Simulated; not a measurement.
# Hf2Si2S2, revPBE with spin-orbit coupling: a self-consistent calculation at fixed positions

Program: an electronic-structure code (development build), plane waves with its own PAW datasets. The cell is a known structure type with other elements put in, at an estimated volume. It was generated, and needn't be a real material.

## Input

Lengths are in Å, energies in eV and positions fractional. Keys for the starting density, mixing and convergence are left out.

```yaml
crystal:
  lattice:
    - [3.48835, 0.0, 0.0]
    - [0.0, 3.48835, 0.0]
    - [0.0, 0.0, 7.995338]
  atoms:
    - { symbol: Hf, position: [0.0, 0.5, 0.259] }
    - { symbol: Hf, position: [0.5, 0.0, 0.741] }
    - { symbol: Si, position: [0.0, 0.0, 0.0] }
    - { symbol: Si, position: [0.5, 0.5, 0.0] }
    - { symbol: S, position: [0.0, 0.5, 0.615] }
    - { symbol: S, position: [0.5, 0.0, 0.385] }
kpoints:
  mp_grid: { grid: [5, 5, 3], shift: [0.5, 0.5, 0.0] }
magnetization:
  noncollinear: true
  spin_orbit: true
scf:
  occupations: { method: cold, width: 0.0847 }
hamiltonian:
  pseudopotentials: { kind: paw_fr }
  xc: revpbe
basis:
  ecutwfc: 420
```

## Result

- Free energy: -34589.1051 eV per cell, -5764.8509 eV per atom (its zero depends on the PAW datasets)
- Energy extrapolated to zero smearing: -34589.1046 eV per cell
- Valence electrons: 72
- k-points at the start of the run: 12
- Spin: spinor wavefunctions, with every site's spin moment under 0.01 μB

Electrons near each atom are the smooth valence density's integral over a sphere (radii in Å: Hf 1.40, Si 1.40, S 1.32). The spheres may overlap, only waves up to 11 Å⁻¹ are summed, and the values aren't ionic charges.

| Atom | Electrons |
|---|---|
| Hf 1 | 24.10 |
| Hf 2 | 24.10 |
| Si 3 | 3.83 |
| Si 4 | 3.83 |
| S 5 | 5.49 |
| S 6 | 5.49 |

Long-wave Fourier components of the smooth valence density, as its integral over the cell times exp(-iG·r), in electrons:

| h k l | d, Å | Re | Im |
|---|---|---|---|
| 0 0 1 | 7.995 | -3.99 | 0.00 |
| 0 0 2 | 3.998 | -35.5 | 0.00 |
| 0 1 1 | 3.197 | 0.00 | 32.3 |
| 0 1 -1 | 3.197 | 0.00 | -32.3 |
| 1 0 1 | 3.197 | 0.00 | -32.3 |
| 1 0 -1 | 3.197 | 0.00 | 32.3 |
| 0 0 3 | 2.665 | 8.97 | 0.00 |
| 0 1 2 | 2.628 | 0.00 | 0.58 |
| 0 1 -2 | 2.628 | 0.00 | -0.58 |
| 1 0 2 | 2.628 | 0.00 | -0.58 |
| 1 0 -2 | 2.628 | 0.00 | 0.58 |
| 1 1 0 | 2.467 | -32.3 | 0.00 |
| 1 -1 0 | 2.467 | -32.3 | 0.00 |
| 1 1 1 | 2.357 | 4.72 | 0.00 |

This state isn't known to be the ground state.
